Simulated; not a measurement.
# Sc3Sn2B, PBE with spin-orbit coupling: a self-consistent calculation at fixed positions

Program: an electronic-structure code (development build), plane waves with its own PAW datasets. The cell is a crystal's, with a point defect. It was generated, and needn't be a real material.

## Input

Lengths are in Å, energies in eV and positions fractional. Keys for the starting density, mixing and convergence are left out.

```yaml
crystal:
  lattice:
    - [5.026056, -0.014609, -0.026524]
    - [-0.014609, 4.975843, -0.032448]
    - [-0.026524, -0.032448, 5.014916]
  atoms:
    - { symbol: Sc, position: [0.98401, 0.509149, 0.501019] }
    - { symbol: Sc, position: [0.490686, 0.980456, 0.504021] }
    - { symbol: Sc, position: [0.485297, 0.463905, 0.029809] }
    - { symbol: Sn, position: [0.981893, 0.958218, 0.985433] }
    - { symbol: B, position: [0.505424, 0.48583, 0.465788] }
    - { symbol: Sn, position: [0.550818, 0.967853, 0.980285] }
kpoints:
  mp_grid: { grid: [4, 4, 4], shift: [0.5, 0.5, 0.5] }
magnetization:
  noncollinear: true
  spin_orbit: true
scf:
  occupations: { method: cold, width: 0.198 }
hamiltonian:
  pseudopotentials: { kind: paw_fr }
  xc: pbe
basis:
  ecutwfc: 420
```

## Result

- Free energy: -18611.6585 eV per cell, -3101.9431 eV per atom (its zero depends on the PAW datasets)
- Energy extrapolated to zero smearing: -18611.6712 eV per cell
- Valence electrons: 64
- k-points at the start of the run: 32
- Spin: spinor wavefunctions, with every site's spin moment under 0.01 μB

Electrons near each atom are the smooth valence density's integral over a sphere (radii in Å: Sc 1.40, Sn 1.40, B 1.15). The spheres may overlap, only waves up to 11 Å⁻¹ are summed, and the values aren't ionic charges.

| Atom | Electrons |
|---|---|
| Sc 1 | 9.37 |
| Sc 2 | 9.83 |
| Sc 3 | 9.89 |
| Sn 4 | 12.63 |
| B 5 | 2.68 |
| Sn 6 | 13.25 |

Long-wave Fourier components of the smooth valence density, as its integral over the cell times exp(-iG·r), in electrons:

| h k l | d, Å | Re | Im |
|---|---|---|---|
| 1 0 0 | 5.026 | -11.0 | 4.44 |
| 0 0 1 | 5.014 | 11.2 | 0.51 |
| 0 1 0 | 4.976 | 10.9 | 4.55 |
| 1 0 -1 | 3.569 | -4.21 | 1.58 |
| 0 1 -1 | 3.555 | 13.8 | -2.30 |
| 1 -1 0 | 3.546 | -4.16 | 1.40 |
| 1 0 1 | 3.531 | -5.32 | 4.31 |
| 1 1 0 | 3.525 | -6.13 | 5.28 |
| 0 1 1 | 3.509 | 12.0 | 5.32 |
| 1 1 -1 | 2.907 | 16.1 | 8.96 |
| 1 -1 1 | 2.898 | 17.2 | 0.92 |
| 1 -1 -1 | 2.893 | 18.3 | 4.48 |
| 1 1 1 | 2.862 | 15.9 | 5.08 |
| 2 0 0 | 2.513 | 29.3 | 0.01 |

This state isn't known to be the ground state.
